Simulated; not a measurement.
# CdNi3N, PBE: a self-consistent calculation at fixed positions

Program: an electronic-structure code (development build), plane waves with its own PAW datasets. The cell is a known structure type with other elements put in, then strained and with its atoms displaced. It was generated, and needn't be a real material.

## Input

Lengths are in Å, energies in eV and positions fractional. Keys for the starting density, mixing and convergence are left out.

```yaml
crystal:
  lattice:
    - [3.747068, -0.039063, -0.032486]
    - [-0.039063, 3.785828, 0.048108]
    - [-0.032486, 0.048108, 3.88419]
  atoms:
    - { symbol: Cd, position: [0.984753, 0.015042, 0.940809] }
    - { symbol: Ni, position: [0.018841, 0.485443, 0.495885] }
    - { symbol: Ni, position: [0.484191, 0.009124, 0.469957] }
    - { symbol: Ni, position: [0.49137, 0.469569, 0.01215] }
    - { symbol: "N", position: [0.481072, 0.533511, 0.472527] }
kpoints:
  mp_grid: { grid: [5, 5, 5], shift: [0.0, 0.0, 0.5] }
magnetization:
  spin_polarized: false
scf:
  occupations: { method: fermi_dirac }
  lower_state_search: "off"
hamiltonian:
  pseudopotentials: { kind: paw }
  xc: pbe
basis:
  ecutwfc: 420
```

## Result

- Free energy: -26157.2661 eV per cell, -5231.4532 eV per atom (its zero depends on the PAW datasets)
- Energy extrapolated to zero smearing: -26157.2194 eV per cell
- Valence electrons: 79
- k-points at the start of the run: 63
- Spin: not polarised

Electrons near each atom are the smooth valence density's integral over a sphere (radii in Å: Cd 1.40, Ni 1.38, N 1.02). The spheres may overlap, only waves up to 11 Å⁻¹ are summed, and the values aren't ionic charges.

| Atom | Electrons |
|---|---|
| Cd 1 | 19.06 |
| Ni 2 | 18.47 |
| Ni 3 | 18.35 |
| Ni 4 | 18.21 |
| N 5 | 5.21 |

Long-wave Fourier components of the smooth valence density, as its integral over the cell times exp(-iG·r), in electrons:

| h k l | d, Å | Re | Im |
|---|---|---|---|
| 0 0 1 | 3.883 | -4.17 | 0.61 |
| 0 1 0 | 3.784 | -3.07 | -5.74 |
| 1 0 0 | 3.746 | -3.46 | -3.05 |
| 0 1 1 | 2.744 | 2.23 | 1.63 |
| 1 0 -1 | 2.719 | 2.27 | -4.57 |
| 1 -1 0 | 2.690 | 2.44 | 2.28 |
| 0 1 -1 | 2.677 | 1.75 | -6.16 |
| 1 0 1 | 2.674 | 0.54 | 11.6 |
| 1 1 0 | 2.635 | 2.00 | 2.63 |
| 1 -1 -1 | 2.242 | 41.9 | -6.03 |
| 1 1 1 | 2.186 | 40.4 | 7.97 |
| 1 -1 1 | 2.181 | 39.1 | 3.60 |
| 1 1 -1 | 2.175 | 40.1 | -1.72 |
| 0 0 2 | 1.941 | 38.2 | 9.36 |

This state isn't known to be the ground state.
